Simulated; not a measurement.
# Y3O6Ti, r2SCAN: a self-consistent calculation at fixed positions

Program: an electronic-structure code (development build), plane waves with its own PAW datasets. The cell is a known structure type with other elements put in, then strained and with its atoms displaced. It was generated, and needn't be a real material.

## Input

Lengths are in Å, energies in eV and positions fractional. Keys for the starting density, mixing and convergence are left out.

```yaml
crystal:
  lattice:
    - [0.022867, 3.983511, 4.096426]
    - [4.165966, -0.027315, 4.146608]
    - [4.096021, 3.963747, 0.042631]
  atoms:
    - { symbol: "Y", position: [0.982681, 0.008275, 0.006984] }
    - { symbol: O, position: [0.764972, 0.286371, 0.249701] }
    - { symbol: O, position: [0.257116, 0.707254, 0.243679] }
    - { symbol: O, position: [0.239086, 0.716421, 0.78115] }
    - { symbol: O, position: [0.744564, 0.259565, 0.738562] }
    - { symbol: O, position: [0.218419, 0.279939, 0.735014] }
    - { symbol: O, position: [0.74049, 0.730072, 0.289962] }
    - { symbol: "Y", position: [0.213035, 0.244089, 0.252662] }
    - { symbol: "Y", position: [0.76374, 0.761028, 0.747697] }
    - { symbol: Ti, position: [0.499059, 0.477578, 0.526655] }
kpoints:
  mp_grid: { grid: [4, 4, 4], shift: [0.0, 0.0, 0.0] }
magnetization:
  spin_polarized: false
scf:
  occupations: { method: fermi_dirac, width: 0.0693 }
  lower_state_search: "off"
hamiltonian:
  pseudopotentials: { kind: paw }
  xc: r2scan
basis:
  ecutwfc: 500
```

## Result

- Free energy: -17509.6873 eV per cell, -1750.9687 eV per atom (its zero depends on the PAW datasets)
- Energy extrapolated to zero smearing: -17509.6549 eV per cell
- Valence electrons: 81
- k-points at the start of the run: 36
- Spin: not polarised

Electrons near each atom are the smooth valence density's integral over a sphere (radii in Å: Y 1.40, O 0.95, Ti 1.40). The spheres may overlap, only waves up to 11 Å⁻¹ are summed, and the values aren't ionic charges.

| Atom | Electrons |
|---|---|
| Y 1 | 9.74 |
| O 2 | 5.75 |
| O 3 | 5.71 |
| O 4 | 5.71 |
| O 5 | 5.82 |
| O 6 | 5.74 |
| O 7 | 5.71 |
| Y 8 | 8.58 |
| Y 9 | 8.55 |
| Ti 10 | 11.97 |

Long-wave Fourier components of the smooth valence density, as its integral over the cell times exp(-iG·r), in electrons:

| h k l | d, Å | Re | Im |
|---|---|---|---|
| 0 1 0 | 4.753 | -6.59 | -1.75 |
| 1 1 1 | 4.710 | -4.59 | 0.56 |
| 1 0 0 | 4.677 | 2.08 | 0.99 |
| 0 0 1 | 4.647 | -2.63 | 1.18 |
| 0 1 1 | 4.119 | 12.6 | 0.95 |
| 1 1 0 | 4.099 | 12.5 | 0.72 |
| 1 0 1 | 3.987 | 12.4 | -3.09 |
| 1 2 1 | 2.939 | 13.3 | 4.44 |
| 1 -1 0 | 2.881 | 12.8 | 3.19 |
| 1 0 -1 | 2.873 | 13.1 | -0.40 |
| 0 1 -1 | 2.861 | 12.7 | 1.83 |
| 2 1 1 | 2.856 | 12.1 | -2.03 |
| 1 1 2 | 2.848 | 12.8 | -1.41 |
| 0 2 1 | 2.499 | -3.41 | -2.09 |

This state isn't known to be the ground state.
